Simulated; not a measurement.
# Mg2Na2Ge2, a composed functional: a self-consistent calculation at fixed positions

Program: an electronic-structure code (development build), plane waves with its own PAW datasets. The cell is a known structure type with other elements put in, at an estimated volume. It was generated, and needn't be a real material.

## Input

Lengths are in Å, energies in eV and positions fractional. Keys for the starting density, mixing and convergence are left out.

```yaml
crystal:
  lattice:
    - [4.421626, 0.0, 0.0]
    - [0.0, 4.421626, 0.0]
    - [0.0, 0.0, 7.260095]
  atoms:
    - { symbol: Mg, position: [0.0, 0.0, 0.0] }
    - { symbol: Mg, position: [0.5, 0.5, 0.0] }
    - { symbol: Na, position: [0.5, 0.0, 0.63839] }
    - { symbol: Na, position: [0.0, 0.5, 0.36161] }
    - { symbol: Ge, position: [0.5, 0.0, 0.22429] }
    - { symbol: Ge, position: [0.0, 0.5, 0.77571] }
kpoints:
  mp_grid: { grid: [4, 4, 3], shift: [0.0, 0.0, 0.0] }
magnetization:
  spin_polarized: false
scf:
  occupations: { method: cold, width: 0.2132 }
  lower_state_search: "off"
hamiltonian:
  pseudopotentials: { kind: paw }
  xc: { exchange: { rpw86: 0.15, rpbe: 0.85 }, correlation: pbe }
basis:
  ecutwfc: 420
```

## Result

- Free energy: -15445.3217 eV per cell, -2574.2203 eV per atom (its zero depends on the PAW datasets)
- Energy extrapolated to zero smearing: -15445.3169 eV per cell
- Valence electrons: 66
- k-points at the start of the run: 12
- Spin: not polarised

Electrons near each atom are the smooth valence density's integral over a sphere (radii in Å: Mg 1.40, Na 1.40, Ge 1.40). The spheres may overlap, only waves up to 11 Å⁻¹ are summed, and the values aren't ionic charges.

| Atom | Electrons |
|---|---|
| Mg 1 | 8.99 |
| Mg 2 | 8.99 |
| Na 3 | 8.26 |
| Na 4 | 8.26 |
| Ge 5 | 12.84 |
| Ge 6 | 12.84 |

Long-wave Fourier components of the smooth valence density, as its integral over the cell times exp(-iG·r), in electrons:

| h k l | d, Å | Re | Im |
|---|---|---|---|
| 0 0 1 | 7.260 | 11.8 | 0.00 |
| 0 1 1 | 3.776 | 0.00 | -10.5 |
| 0 1 -1 | 3.776 | 0.00 | 10.5 |
| 1 0 1 | 3.776 | 0.00 | 10.5 |
| 1 0 -1 | 3.776 | 0.00 | -10.5 |
| 0 0 2 | 3.630 | -7.39 | 0.00 |
| 1 1 0 | 3.127 | -18.9 | 0.00 |
| 1 -1 0 | 3.127 | -18.9 | 0.00 |
| 1 1 1 | 2.872 | 19.2 | 0.00 |
| 1 1 -1 | 2.872 | 19.2 | 0.00 |
| 1 -1 1 | 2.872 | 19.2 | 0.00 |
| 1 -1 -1 | 2.872 | 19.2 | 0.00 |
| 0 1 2 | 2.806 | 0.00 | -18.7 |
| 0 1 -2 | 2.806 | 0.00 | 18.7 |

This state isn't known to be the ground state.
